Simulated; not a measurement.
# Ba2Pb2As2F2, HSE06: a self-consistent calculation at fixed positions

Program: an electronic-structure code (development build), plane waves with its own PAW datasets. The cell is a known structure type with other elements put in, at an estimated volume. It was generated, and needn't be a real material.

## Input

Lengths are in Å, energies in eV and positions fractional. Keys for the starting density, mixing and convergence are left out.

```yaml
crystal:
  lattice:
    - [4.590096, 0.0, 0.0]
    - [0.0, 4.590096, 0.0]
    - [0.0, 0.0, 10.438253]
  atoms:
    - { symbol: Ba, position: [0.25, 0.25, 0.33343] }
    - { symbol: Ba, position: [0.75, 0.75, 0.66657] }
    - { symbol: Pb, position: [0.25, 0.75, 0.0] }
    - { symbol: Pb, position: [0.75, 0.25, 0.0] }
    - { symbol: As, position: [0.75, 0.75, 0.1444] }
    - { symbol: As, position: [0.25, 0.25, 0.8556] }
    - { symbol: F, position: [0.25, 0.75, 0.5] }
    - { symbol: F, position: [0.75, 0.25, 0.5] }
kpoints:
  mp_grid: { grid: [3, 3, 1], shift: [0, 0, 0] }
magnetization:
  spin_polarized: false
scf:
  occupations: { method: fermi_dirac }
hamiltonian:
  pseudopotentials: { kind: paw }
  xc: hse06
basis:
  ecutwfc: 420
```

## Result

The hybrid ran on the mesh above. Its free energy and density were then corrected to a 4×4×2 mesh, by adding the change that a PBE run showed between the two meshes.

- Free energy: -47065.5941 eV per cell, -5883.1993 eV per atom (its zero depends on the PAW datasets)
- Valence electrons: 92
- k-points at the start of the run: 3
- Spin: not polarised

Electrons near each atom are the smooth valence density's integral over a sphere (radii in Å: Ba 1.40, Pb 1.40, As 1.40, F 0.96). The spheres may overlap, only waves up to 11 Å⁻¹ are summed, and the values aren't ionic charges.

| Atom | Electrons |
|---|---|
| Ba 1 | 7.27 |
| Ba 2 | 7.27 |
| Pb 3 | 12.21 |
| Pb 4 | 12.21 |
| As 5 | 14.15 |
| As 6 | 14.15 |
| F 7 | 6.70 |
| F 8 | 6.70 |

Long-wave Fourier components of the smooth valence density, as its integral over the cell times exp(-iG·r), in electrons:

| h k l | d, Å | Re | Im |
|---|---|---|---|
| 0 0 1 | 10.438 | 21.4 | 0.00 |
| 0 0 2 | 5.219 | 22.5 | 0.00 |
| 0 1 1 | 4.202 | 9.74 | 0.00 |
| 0 1 -1 | 4.202 | -9.74 | 0.00 |
| 1 0 1 | 4.202 | 9.74 | 0.00 |
| 1 0 -1 | 4.202 | -9.74 | 0.00 |
| 0 0 3 | 3.479 | -6.45 | 0.00 |
| 0 1 2 | 3.447 | 28.7 | 0.00 |
| 0 1 -2 | 3.447 | -28.7 | 0.00 |
| 1 0 2 | 3.447 | 28.7 | 0.00 |
| 1 0 -2 | 3.447 | -28.7 | 0.00 |
| 1 1 0 | 3.246 | -1.19 | 0.00 |
| 1 -1 0 | 3.246 | 1.19 | 0.00 |
| 1 1 1 | 3.099 | -4.89 | 0.00 |

This state isn't known to be the ground state.
